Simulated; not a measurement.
# F, PBE: a self-consistent calculation at fixed positions

Program: an electronic-structure code (development build), plane waves with its own PAW datasets. The system is an isolated atom, molecule or cluster in a periodic box.

## Input

Lengths are in Å, energies in eV and positions fractional. Keys for the starting density, mixing and convergence are left out.

```yaml
crystal:
  lattice:
    - [8.585031, 0.0, 0.0]
    - [0.0, 8.87047, 0.0]
    - [0.0, 0.0, 9.126477]
  atoms:
    - { symbol: F, position: [0.489606, 0.56993, 0.061608] }
kpoints:
  mp_grid: { grid: [1, 1, 1], shift: [0.0, 0.0, 0.0] }
magnetization:
  spin_polarized: false
scf:
  occupations: { method: fermi_dirac }
  lower_state_search: "off"
hamiltonian:
  pseudopotentials: { kind: paw }
  xc: pbe
basis:
  ecutwfc: 420
```

## Result

- Free energy: -804.0299 eV per cell, -804.0299 eV per atom (its zero depends on the PAW datasets)
- Energy extrapolated to zero smearing: -803.8947 eV per cell
- Valence electrons: 7
- k-points at the start of the run: 1
- Spin: not polarised

Electrons near each atom are the smooth valence density's integral over a sphere (radii in Å: F 0.96). The spheres may overlap, only waves up to 11 Å⁻¹ are summed, and the values aren't ionic charges.

| Atom | Electrons |
|---|---|
| F 1 | 6.24 |

Long-wave Fourier components of the smooth valence density, as its integral over the cell times exp(-iG·r), in electrons:

| h k l | d, Å | Re | Im |
|---|---|---|---|
| 0 0 1 | 9.127 | 6.27 | -2.56 |
| 0 1 0 | 8.870 | -6.12 | 2.87 |
| 1 0 0 | 8.585 | -6.73 | -0.44 |
| 0 1 1 | 6.361 | -4.43 | 4.81 |
| 0 1 -1 | 6.361 | -6.53 | 0.34 |
| 1 0 1 | 6.253 | -6.19 | 2.06 |
| 1 0 -1 | 6.253 | -5.87 | -2.85 |
| 1 1 0 | 6.169 | 6.06 | -2.38 |
| 1 -1 0 | 6.169 | 5.70 | 3.15 |
| 1 1 1 | 5.111 | 4.56 | -4.35 |
| 1 1 -1 | 5.111 | 6.31 | 0.08 |
| 1 -1 1 | 5.111 | 6.26 | 0.74 |
| 1 -1 -1 | 5.111 | 3.96 | 4.91 |
| 0 0 2 | 4.563 | 4.39 | -4.30 |

This state isn't known to be the ground state.
